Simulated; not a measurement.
# Cu4Ge2O8, a composed functional: a self-consistent calculation at fixed positions

Program: an electronic-structure code (development build), plane waves with its own PAW datasets. The cell is a known structure type with other elements put in, at an estimated volume. It was generated, and needn't be a real material.

## Input

Lengths are in Å, energies in eV and positions fractional. Keys for the starting density, mixing and convergence are left out.

```yaml
crystal:
  lattice:
    - [-2.86046838, 0.0, 4.80953054]
    - [2.86046838, 0.0, 4.80953054]
    - [2.86046838, 5.60256338, 0.0]
  atoms:
    - { symbol: Cu, position: [0.48166, 0.48166, 0.25] }
    - { symbol: Cu, position: [0.76834, 0.76834, 0.25] }
    - { symbol: Cu, position: [0.51834, 0.51834, 0.75] }
    - { symbol: Cu, position: [0.23166, 0.23166, 0.75] }
    - { symbol: Ge, position: [0.125, 0.125, 0.25] }
    - { symbol: Ge, position: [0.875, 0.875, 0.75] }
    - { symbol: O, position: [0.32268, 0.13702, 0.09838] }
    - { symbol: O, position: [0.13702, 0.32268, 0.40162] }
    - { symbol: O, position: [0.2646, 0.7757, 0.40162] }
    - { symbol: O, position: [0.7757, 0.2646, 0.09838] }
    - { symbol: O, position: [0.67732, 0.86298, 0.90162] }
    - { symbol: O, position: [0.86298, 0.67732, 0.59838] }
    - { symbol: O, position: [0.7354, 0.2243, 0.59838] }
    - { symbol: O, position: [0.2243, 0.7354, 0.90162] }
kpoints:
  mp_grid: { grid: [4, 4, 3], shift: [0.0, 0.0, 0.0] }
magnetization:
  spin_polarized: false
scf:
  occupations: { method: fermi_dirac, width: 0.0212 }
  lower_state_search: "off"
hamiltonian:
  pseudopotentials: { kind: paw }
  xc: { exchange: rpw86, correlation: lyp }
basis:
  ecutwfc: 420
```

## Result

- Free energy: -39849.6173 eV per cell, -2846.4012 eV per atom (its zero depends on the PAW datasets)
- Energy extrapolated to zero smearing: -39849.6134 eV per cell
- Valence electrons: 152
- k-points at the start of the run: 17
- Spin: not polarised

Electrons near each atom are the smooth valence density's integral over a sphere (radii in Å: Cu 1.40, Ge 1.40, O 0.95). The spheres may overlap, only waves up to 11 Å⁻¹ are summed, and the values aren't ionic charges.

| Atom | Electrons |
|---|---|
| Cu 1 | 18.49 |
| Cu 2 | 18.49 |
| Cu 3 | 18.49 |
| Cu 4 | 18.49 |
| Ge 5 | 16.75 |
| Ge 6 | 16.75 |
| O 7 | 5.85 |
| O 8 | 5.85 |
| O 9 | 5.85 |
| O 10 | 5.85 |
| O 11 | 5.85 |
| O 12 | 5.85 |
| O 13 | 5.85 |
| O 14 | 5.85 |

Long-wave Fourier components of the smooth valence density, as the integral over the cell of the density times exp(-iG·r), in electrons:

| h k l | d, Å | Re | Im |
|---|---|---|---|
| 0 1 0 | 4.503 | -10.1 | 0.00 |
| 0 1 1 | 4.503 | 10.1 | 0.00 |
| 1 0 0 | 4.503 | -10.1 | 0.00 |
| 1 0 -1 | 4.503 | -10.1 | 0.00 |
| 1 1 1 | 3.649 | -12.4 | 0.00 |
| 1 1 -1 | 3.649 | 12.4 | 0.00 |
| 0 1 2 | 2.974 | -2.96 | 0.00 |
| 0 1 -1 | 2.974 | 2.96 | 0.00 |
| 1 0 1 | 2.974 | -2.96 | 0.00 |
| 1 0 -2 | 2.974 | -2.96 | 0.00 |
| 0 0 2 | 2.801 | -63.3 | 0.00 |
| 1 2 0 | 2.714 | -52.5 | 0.00 |
| 1 2 1 | 2.714 | -52.5 | 0.00 |
| 2 1 0 | 2.714 | -52.5 | 0.00 |

This state isn't known to be the ground state.
